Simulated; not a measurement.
# SH2, a composed functional: a self-consistent calculation at fixed positions

Program: an electronic-structure code (development build), plane waves with its own PAW datasets. The system is an isolated atom, molecule or cluster in a periodic box.

## Input

Lengths are in Å, energies in eV and positions fractional. Keys for the starting density, mixing and convergence are left out.

```yaml
crystal:
  lattice:
    - [9.155702, 0.0, 0.0]
    - [0.0, 9.927373, 0.0]
    - [0.0, 0.0, 10.966567]
  atoms:
    - { symbol: S, position: [0.484286518, 0.446642131, 0.508463677] }
    - { symbol: H, position: [0.515713482, 0.526433439, 0.40431823] }
    - { symbol: H, position: [0.499931311, 0.553357869, 0.59568177] }
kpoints:
  mp_grid: { grid: [1, 1, 1], shift: [0.0, 0.0, 0.0] }
magnetization:
  spin_polarized: false
scf:
  occupations: { method: fermi_dirac }
  lower_state_search: "off"
hamiltonian:
  pseudopotentials: { kind: paw }
  xc:
    exchange: { pbe: { weight: 1.0, kappa: 1.081, mu: 0.2622 } }
    correlation: lyp
basis:
  ecutwfc: 420
```

## Result

- Free energy: -946.1029 eV per cell, -315.3676 eV per atom (its zero depends on the PAW datasets)
- Energy extrapolated to zero smearing: -946.1029 eV per cell
- Valence electrons: 8
- k-points at the start of the run: 1
- Spin: not polarised

Electrons near each atom are the smooth valence density's integral over a sphere (radii in Å: S 1.32, H 0.66). The spheres may overlap, only waves up to 11 Å⁻¹ are summed, and the values aren't ionic charges.

| Atom | Electrons |
|---|---|
| S 1 | 5.43 |
| H 2 | 0.70 |
| H 3 | 0.69 |

Long-wave Fourier components of the smooth valence density, as its integral over the cell times exp(-iG·r), in electrons:

| h k l | d, Å | Re | Im |
|---|---|---|---|
| 0 0 1 | 10.967 | -7.27 | 0.31 |
| 0 1 0 | 9.927 | -7.07 | -1.45 |
| 1 0 0 | 9.156 | -7.23 | -0.46 |
| 0 1 1 | 7.360 | 6.44 | 1.17 |
| 0 1 -1 | 7.360 | 6.39 | 1.66 |
| 1 0 1 | 7.028 | 6.62 | 0.17 |
| 1 0 -1 | 7.028 | 6.51 | 0.72 |
| 1 1 0 | 6.730 | 6.26 | 1.68 |
| 1 -1 0 | 6.730 | 6.55 | -0.86 |
| 1 1 1 | 5.736 | -5.74 | -1.41 |
| 1 1 -1 | 5.736 | -5.60 | -1.87 |
| 1 -1 1 | 5.736 | -5.98 | 1.07 |
| 1 -1 -1 | 5.736 | -5.91 | 0.63 |
| 0 0 2 | 5.483 | 5.42 | -0.51 |

This state isn't known to be the ground state.
